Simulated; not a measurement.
# Ba4H4Br4, PBE: a self-consistent calculation at fixed positions

Program: an electronic-structure code (development build), plane waves with its own PAW datasets. The cell is strained, with displaced atoms. It was generated, and needn't be a real material.

## Input

Lengths are in Å, energies in eV and positions fractional. Keys for the starting density, mixing and convergence are left out.

```yaml
crystal:
  lattice:
    - [4.455666, 0.115098, -7.560718]
    - [-0.034, 4.304323, -0.09161]
    - [4.467721, -0.183097, 7.568125]
  atoms:
    - { symbol: Ba, position: [0.396947, 0.522632, 0.596331] }
    - { symbol: Ba, position: [0.891489, 0.48863, 0.086644] }
    - { symbol: Ba, position: [0.352608, 0.969928, 0.165773] }
    - { symbol: Ba, position: [0.83563, 0.021852, 0.648814] }
    - { symbol: H, position: [0.996936, 0.015004, 0.993402] }
    - { symbol: H, position: [0.482725, 0.995671, 0.488303] }
    - { symbol: H, position: [0.235995, 0.46442, 0.243352] }
    - { symbol: H, position: [0.725744, 0.48224, 0.74118] }
    - { symbol: Br, position: [0.166879, 0.504125, 0.838028] }
    - { symbol: Br, position: [0.661915, 0.495855, 0.324048] }
    - { symbol: Br, position: [0.083941, 0.033076, 0.416364] }
    - { symbol: Br, position: [0.573931, 0.966037, 0.898067] }
kpoints:
  mp_grid: { grid: [3, 4, 3], shift: [0.5, 0.0, 0.5] }
magnetization:
  spin_polarized: false
scf:
  occupations: { method: fermi_dirac }
  lower_state_search: "off"
hamiltonian:
  pseudopotentials: { kind: paw }
  xc: pbe
basis:
  ecutwfc: 420
```

## Result

- Free energy: -35011.0485 eV per cell, -2917.5874 eV per atom (its zero depends on the PAW datasets)
- Energy extrapolated to zero smearing: -35011.0485 eV per cell
- Valence electrons: 72
- k-points at the start of the run: 19
- Spin: not polarised

Electrons near each atom are the smooth valence density's integral over a sphere (radii in Å: Ba 1.40, H 0.66, Br 1.40). The spheres may overlap, only waves up to 11 Å⁻¹ are summed, and the values aren't ionic charges.

| Atom | Electrons |
|---|---|
| Ba 1 | 7.40 |
| Ba 2 | 7.37 |
| Ba 3 | 7.38 |
| Ba 4 | 7.36 |
| H 5 | 0.65 |
| H 6 | 0.66 |
| H 7 | 0.65 |
| H 8 | 0.66 |
| Br 9 | 6.12 |
| Br 10 | 6.14 |
| Br 11 | 6.13 |
| Br 12 | 6.16 |

Long-wave Fourier components of the smooth valence density, as the integral over the cell of the density times exp(-iG·r), in electrons:

| h k l | d, Å | Re | Im |
|---|---|---|---|
| 0 0 1 | 7.688 | -0.38 | 0.24 |
| 1 0 0 | 7.680 | -1.29 | 0.10 |
| 1 0 -1 | 7.559 | 3.79 | 0.75 |
| 1 0 1 | 4.461 | 0.08 | 0.50 |
| 1 0 -2 | 4.390 | 1.43 | -0.08 |
| 2 0 -1 | 4.386 | -0.01 | 0.31 |
| 0 1 0 | 4.301 | -0.27 | 0.33 |
| 0 0 2 | 3.844 | -0.93 | -3.43 |
| 2 0 0 | 3.840 | -0.74 | 4.29 |
| 0 1 -1 | 3.810 | -0.71 | 1.41 |
| 1 1 -1 | 3.806 | 0.80 | -4.24 |
| 2 0 -2 | 3.780 | -19.3 | -0.39 |
| 1 1 0 | 3.765 | 0.93 | -3.29 |
| 1 -1 0 | 3.741 | -1.44 | 3.12 |

This state isn't known to be the ground state.
